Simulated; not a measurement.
# Ga16N15C, r2SCAN: a self-consistent calculation at fixed positions

Program: an electronic-structure code (development build), plane waves with its own PAW datasets. The cell is a crystal's, with a point defect. It was generated, and needn't be a real material.

## Input

Lengths are in Å, energies in eV and positions fractional. Keys for the starting density, mixing and convergence are left out.

```yaml
crystal:
  lattice:
    - [-4.47193564, 4.47193564, 4.47193564]
    - [4.47193564, -4.47193564, 4.47193564]
    - [4.47193564, 4.47193564, -4.47193564]
  atoms:
    - { symbol: Ga, position: [0.0, 0.0, 0.0] }
    - { symbol: Ga, position: [0.0, 0.25, 0.75] }
    - { symbol: Ga, position: [0.0, 0.5, 0.5] }
    - { symbol: Ga, position: [0.0, 0.75, 0.25] }
    - { symbol: Ga, position: [0.25, 0.0, 0.75] }
    - { symbol: Ga, position: [0.25, 0.25, 0.5] }
    - { symbol: Ga, position: [0.25, 0.5, 0.25] }
    - { symbol: Ga, position: [0.25, 0.75, 0.0] }
    - { symbol: Ga, position: [0.5, 0.0, 0.5] }
    - { symbol: Ga, position: [0.5, 0.25, 0.25] }
    - { symbol: Ga, position: [0.5, 0.5, 0.0] }
    - { symbol: Ga, position: [0.5, 0.75, 0.75] }
    - { symbol: Ga, position: [0.75, 0.0, 0.25] }
    - { symbol: Ga, position: [0.75, 0.25, 0.0] }
    - { symbol: Ga, position: [0.75, 0.5, 0.75] }
    - { symbol: Ga, position: [0.75, 0.75, 0.5] }
    - { symbol: "N", position: [0.25, 0.25, 0.25] }
    - { symbol: "N", position: [0.25, 0.5, 0.0] }
    - { symbol: "N", position: [0.25, 0.75, 0.75] }
    - { symbol: "N", position: [0.25, 0.0, 0.5] }
    - { symbol: "N", position: [0.5, 0.25, 0.0] }
    - { symbol: "N", position: [0.5, 0.5, 0.75] }
    - { symbol: "N", position: [0.5, 0.75, 0.5] }
    - { symbol: "N", position: [0.5, 0.0, 0.25] }
    - { symbol: "N", position: [0.75, 0.25, 0.75] }
    - { symbol: "N", position: [0.75, 0.5, 0.5] }
    - { symbol: "N", position: [0.75, 0.75, 0.25] }
    - { symbol: "N", position: [0.75, 0.0, 0.0] }
    - { symbol: "N", position: [0.0, 0.25, 0.5] }
    - { symbol: "N", position: [0.0, 0.5, 0.25] }
    - { symbol: "N", position: [0.0, 0.75, 0.0] }
    - { symbol: C, position: [0.0, 0.0, 0.75], spin: 1.0 }
kpoints:
  mp_grid: { grid: [3, 3, 3], shift: [0.0, 0.0, 0.0] }
magnetization:
  spin_polarized: true
scf:
  occupations: { method: fermi_dirac }
hamiltonian:
  pseudopotentials: { kind: paw }
  xc: r2scan
basis:
  ecutwfc: 500
```

## Result

- Free energy: -66684.9877 eV per cell, -2083.9059 eV per atom (its zero depends on the PAW datasets)
- Energy extrapolated to zero smearing: -66684.9208 eV per cell
- Valence electrons: 287
- k-points at the start of the run: 4
- Spin: collinear, with every site's spin moment under 0.01 μB

Electrons near each atom are the smooth valence density's integral over a sphere (radii in Å: Ga 1.40, N 1.02, C 1.06). The spheres may overlap, only waves up to 11 Å⁻¹ are summed, and the values aren't ionic charges.

| Atom | Electrons |
|---|---|
| Ga 1 | 13.15 |
| Ga 2 | 13.15 |
| Ga 3 | 13.11 |
| Ga 4 | 13.11 |
| Ga 5 | 13.15 |
| Ga 6 | 13.11 |
| Ga 7 | 13.11 |
| Ga 8 | 13.11 |
| Ga 9 | 13.11 |
| Ga 10 | 13.11 |
| Ga 11 | 13.11 |
| Ga 12 | 13.11 |
| Ga 13 | 13.11 |
| Ga 14 | 13.11 |
| Ga 15 | 13.11 |
| Ga 16 | 13.15 |
| N 17 | 5.06 |
| N 18 | 5.06 |
| N 19 | 5.06 |
| N 20 | 5.06 |
| N 21 | 5.06 |
| N 22 | 5.06 |
| N 23 | 5.06 |
| N 24 | 5.06 |
| N 25 | 5.06 |
| N 26 | 5.06 |
| N 27 | 5.06 |
| N 28 | 5.06 |
| N 29 | 5.06 |
| N 30 | 5.06 |
| N 31 | 5.06 |
| C 32 | 4.02 |

Long-wave Fourier components of the smooth valence density, as its integral over the cell times exp(-iG·r), in electrons:

| h k l | d, Å | Re | Im |
|---|---|---|---|
| 0 0 1 | 6.324 | 0.00 | -0.93 |
| 0 1 0 | 6.324 | -0.93 | 0.00 |
| 0 1 -1 | 6.324 | 0.00 | 0.93 |
| 1 0 0 | 6.324 | -0.93 | 0.00 |
| 1 0 -1 | 6.324 | 0.00 | 0.93 |
| 1 -1 0 | 6.324 | -0.93 | 0.00 |
| 1 1 -1 | 4.472 | 0.00 | 0.92 |
| 1 -1 1 | 4.472 | 0.00 | -0.92 |
| 1 -1 -1 | 4.472 | 0.00 | 0.92 |
| 0 1 1 | 3.651 | 0.01 | -0.96 |
| 0 1 -2 | 3.651 | 0.96 | 0.01 |
| 0 2 -1 | 3.651 | 0.01 | 0.96 |
| 1 0 1 | 3.651 | 0.01 | -0.96 |
| 1 0 -2 | 3.651 | 0.96 | 0.01 |

This state isn't known to be the ground state.
